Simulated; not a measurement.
# F12Te2Mn, PBE: a self-consistent calculation at fixed positions

Program: an electronic-structure code (development build), plane waves with its own PAW datasets. The cell is a known structure type with other elements put in, at an estimated volume. It was generated, and needn't be a real material.

## Input

Lengths are in Å, energies in eV and positions fractional. Keys for the starting density, mixing and convergence are left out.

```yaml
crystal:
  lattice:
    - [5.29359, 0.0, 0.0]
    - [2.61846, 5.038591, 0.0]
    - [0.131659, 2.758398, 8.659374]
  atoms:
    - { symbol: F, position: [0.958, 0.2364, 0.5706] }
    - { symbol: F, position: [0.042, 0.7636, 0.4294] }
    - { symbol: F, position: [0.975, 0.2397, 0.8626] }
    - { symbol: F, position: [0.025, 0.7603, 0.1374] }
    - { symbol: Te, position: [0.23136, 0.99248, 0.76257] }
    - { symbol: Te, position: [0.76864, 0.00752, 0.23743] }
    - { symbol: F, position: [0.519, 0.7717, 0.9325] }
    - { symbol: F, position: [0.481, 0.2283, 0.0675] }
    - { symbol: Mn, position: [0.5, 0.5, 0.5] }
    - { symbol: F, position: [0.4715, 0.7789, 0.631] }
    - { symbol: F, position: [0.5285, 0.2211, 0.369] }
    - { symbol: F, position: [0.05, 0.7649, 0.7903] }
    - { symbol: F, position: [0.95, 0.2351, 0.2097] }
    - { symbol: F, position: [0.4104, 0.232, 0.6904] }
    - { symbol: F, position: [0.5896, 0.768, 0.3096] }
kpoints:
  mp_grid: { grid: [4, 4, 2], shift: [0.5, 0.5, 0.5] }
magnetization:
  spin_polarized: false
scf:
  occupations: { method: cold, width: 0.0114 }
  lower_state_search: "off"
hamiltonian:
  pseudopotentials: { kind: paw }
  xc: pbe
basis:
  ecutwfc: 420
```

## Result

- Free energy: -27551.5992 eV per cell, -1836.7733 eV per atom (its zero depends on the PAW datasets)
- Energy extrapolated to zero smearing: -27551.5994 eV per cell
- Valence electrons: 131
- k-points at the start of the run: 16
- Spin: not polarised

Electrons near each atom are the smooth valence density's integral over a sphere (radii in Å: F 0.96, Te 1.40, Mn 1.40). The spheres may overlap, only waves up to 11 Å⁻¹ are summed, and the values aren't ionic charges.

| Atom | Electrons |
|---|---|
| F 1 | 6.72 |
| F 2 | 6.72 |
| F 3 | 6.71 |
| F 4 | 6.71 |
| Te 5 | 15.01 |
| Te 6 | 15.01 |
| F 7 | 6.71 |
| F 8 | 6.71 |
| Mn 9 | 13.93 |
| F 10 | 6.72 |
| F 11 | 6.72 |
| F 12 | 6.71 |
| F 13 | 6.71 |
| F 14 | 6.72 |
| F 15 | 6.72 |

Long-wave Fourier components of the smooth valence density, as its integral over the cell times exp(-iG·r), in electrons:

| h k l | d, Å | Re | Im |
|---|---|---|---|
| 0 0 1 | 8.659 | -13.5 | 0.00 |
| 0 1 1 | 4.872 | 12.8 | 0.00 |
| 0 1 0 | 4.801 | 20.2 | 0.00 |
| 1 0 0 | 4.656 | -8.42 | 0.00 |
| 1 1 0 | 4.615 | 17.1 | 0.00 |
| 1 1 1 | 4.375 | 18.3 | 0.00 |
| 1 0 -1 | 4.348 | -17.6 | 0.00 |
| 0 0 2 | 4.330 | -17.5 | 0.00 |
| 1 0 1 | 3.892 | 42.1 | 0.00 |
| 0 1 2 | 3.848 | -42.1 | 0.00 |
| 1 1 -1 | 3.825 | -41.1 | 0.00 |
| 0 1 -1 | 3.744 | 13.2 | 0.00 |
| 1 1 2 | 3.446 | 12.9 | 0.00 |
| 1 0 -2 | 3.403 | -15.3 | 0.00 |

This state isn't known to be the ground state.
